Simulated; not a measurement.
# Rb4Ga4H8, PBE: a self-consistent calculation at fixed positions

Program: an electronic-structure code (development build), plane waves with its own PAW datasets. The cell is strained, with displaced atoms. It was generated, and needn't be a real material.

## Input

Lengths are in Å, energies in eV and positions fractional. Keys for the starting density, mixing and convergence are left out.

```yaml
crystal:
  lattice:
    - [7.462628, 0.053885, -0.006247]
    - [0.032415, 4.541242, 0.002593]
    - [-0.008001, 0.005521, 9.544916]
  atoms:
    - { symbol: Rb, position: [0.391531, 0.233361, 0.193112] }
    - { symbol: Rb, position: [0.113542, 0.75066, 0.655393] }
    - { symbol: Rb, position: [0.86997, 0.2709, 0.323639] }
    - { symbol: Rb, position: [0.597649, 0.748824, 0.82936] }
    - { symbol: Ga, position: [0.423045, 0.250293, 0.527419] }
    - { symbol: Ga, position: [0.066002, 0.767003, 0.032716] }
    - { symbol: Ga, position: [0.954549, 0.238948, 0.972615] }
    - { symbol: Ga, position: [0.568122, 0.738514, 0.459807] }
    - { symbol: H, position: [0.204958, 0.261341, 0.476668] }
    - { symbol: H, position: [0.279082, 0.78526, 0.985851] }
    - { symbol: H, position: [0.744023, 0.260084, 0.009372] }
    - { symbol: H, position: [0.782322, 0.779432, 0.515784] }
    - { symbol: H, position: [0.10288, 0.752083, 0.205151] }
    - { symbol: H, position: [0.393713, 0.2372, 0.698814] }
    - { symbol: H, position: [0.603278, 0.747824, 0.293738] }
    - { symbol: H, position: [0.887715, 0.231771, 0.797752] }
kpoints:
  mp_grid: { grid: [3, 4, 2], shift: [0.5, 0.5, 0.5] }
magnetization:
  spin_polarized: false
scf:
  occupations: { method: gaussian, width: 0.0655 }
  lower_state_search: "off"
hamiltonian:
  pseudopotentials: { kind: paw }
  xc: pbe
basis:
  ecutwfc: 420
```

## Result

- Free energy: -28331.5900 eV per cell, -1770.7244 eV per atom (its zero depends on the PAW datasets)
- Energy extrapolated to zero smearing: -28331.5900 eV per cell
- Valence electrons: 96
- k-points at the start of the run: 12
- Spin: not polarised

Electrons near each atom are the smooth valence density's integral over a sphere (radii in Å: Rb 1.40, Ga 1.40, H 0.66). The spheres may overlap, only waves up to 11 Å⁻¹ are summed, and the values aren't ionic charges.

| Atom | Electrons |
|---|---|
| Rb 1 | 7.47 |
| Rb 2 | 7.44 |
| Rb 3 | 7.45 |
| Rb 4 | 7.44 |
| Ga 5 | 12.25 |
| Ga 6 | 12.31 |
| Ga 7 | 12.30 |
| Ga 8 | 12.28 |
| H 9 | 0.66 |
| H 10 | 0.67 |
| H 11 | 0.68 |
| H 12 | 0.66 |
| H 13 | 0.66 |
| H 14 | 0.66 |
| H 15 | 0.68 |
| H 16 | 0.64 |

Long-wave Fourier components of the smooth valence density, as its integral over the cell times exp(-iG·r), in electrons:

| h k l | d, Å | Re | Im |
|---|---|---|---|
| 0 0 1 | 9.545 | -1.29 | -2.43 |
| 1 0 0 | 7.462 | 0.05 | -1.86 |
| 1 0 -1 | 5.884 | 31.4 | -0.74 |
| 1 0 1 | 5.874 | 33.7 | 0.77 |
| 0 0 2 | 4.772 | 27.0 | 1.39 |
| 0 1 0 | 4.541 | 1.35 | -0.02 |
| 0 1 1 | 4.102 | -5.58 | 0.56 |
| 0 1 -1 | 4.099 | 11.8 | -0.19 |
| 1 0 -2 | 4.024 | 21.9 | 1.70 |
| 1 0 2 | 4.017 | -15.4 | -5.76 |
| 1 1 0 | 3.904 | 0.52 | -2.19 |
| 1 -1 0 | 3.855 | 2.48 | -0.77 |
| 2 0 0 | 3.731 | 28.7 | -0.89 |
| 1 1 1 | 3.614 | 13.8 | -1.56 |

This state isn't known to be the ground state.
